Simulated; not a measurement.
# Co6MgP4, PBE: a self-consistent calculation at fixed positions

Program: an electronic-structure code (development build), plane waves with its own PAW datasets. The cell is strained, with displaced atoms. It was generated, and needn't be a real material.

## Input

Lengths are in Å, energies in eV and positions fractional. Keys for the starting density, mixing and convergence are left out.

```yaml
crystal:
  lattice:
    - [3.259239, 5.617908, -0.005892]
    - [-3.285443, 5.633037, -0.015624]
    - [0.004977, -0.006353, 3.372072]
  atoms:
    - { symbol: Co, position: [0.486818, 0.944888, 0.956959] }
    - { symbol: Co, position: [0.932246, 0.565439, 0.046364] }
    - { symbol: Co, position: [0.505125, 0.586458, 0.017851] }
    - { symbol: Co, position: [0.226697, 0.570193, 0.520077] }
    - { symbol: Co, position: [0.562139, 0.23599, 0.481277] }
    - { symbol: Co, position: [0.179512, 0.197368, 0.473498] }
    - { symbol: Mg, position: [0.989202, 0.966736, 0.047216] }
    - { symbol: P, position: [0.788041, 0.398395, 0.464698] }
    - { symbol: P, position: [0.345009, 0.831383, 0.550492] }
    - { symbol: P, position: [0.786544, 0.780213, 0.506279] }
    - { symbol: P, position: [0.349935, 0.329186, 0.926817] }
kpoints:
  mp_grid: { grid: [3, 3, 5], shift: [0.0, 0.5, 0.5] }
magnetization:
  spin_polarized: false
scf:
  occupations: { method: fermi_dirac }
  lower_state_search: "off"
hamiltonian:
  pseudopotentials: { kind: paw }
  xc: pbe
basis:
  ecutwfc: 420
```

## Result

- Free energy: -35706.5872 eV per cell, -3246.0534 eV per atom (its zero depends on the PAW datasets)
- Energy extrapolated to zero smearing: -35706.4824 eV per cell
- Valence electrons: 132
- k-points at the start of the run: 23
- Spin: not polarised

Electrons near each atom are the smooth valence density's integral over a sphere (radii in Å: Co 1.39, Mg 1.40, P 1.39). The spheres may overlap, only waves up to 11 Å⁻¹ are summed, and the values aren't ionic charges.

| Atom | Electrons |
|---|---|
| Co 1 | 17.69 |
| Co 2 | 17.62 |
| Co 3 | 17.62 |
| Co 4 | 17.84 |
| Co 5 | 17.76 |
| Co 6 | 17.45 |
| Mg 7 | 9.06 |
| P 8 | 5.16 |
| P 9 | 5.96 |
| P 10 | 5.42 |
| P 11 | 6.38 |

Long-wave Fourier components of the smooth valence density, as its integral over the cell times exp(-iG·r), in electrons:

| h k l | d, Å | Re | Im |
|---|---|---|---|
| 0 1 0 | 5.668 | -14.1 | -0.77 |
| 1 0 0 | 5.646 | -16.0 | -16.1 |
| 1 1 0 | 5.625 | -11.9 | 4.20 |
| 0 0 1 | 3.372 | 1.85 | -4.71 |
| 1 -1 0 | 3.272 | -2.58 | -1.76 |
| 1 2 0 | 3.260 | -3.12 | -6.63 |
| 2 1 0 | 3.247 | -11.3 | 1.86 |
| 0 1 -1 | 2.904 | 4.54 | 28.4 |
| 1 1 -1 | 2.897 | -4.04 | -20.2 |
| 1 0 1 | 2.896 | 0.39 | 12.9 |
| 1 0 -1 | 2.894 | -6.77 | 27.7 |
| 0 1 1 | 2.892 | -0.83 | 35.5 |
| 1 1 1 | 2.887 | -6.05 | -22.9 |
| 0 2 0 | 2.834 | 13.1 | -23.7 |

This state isn't known to be the ground state.
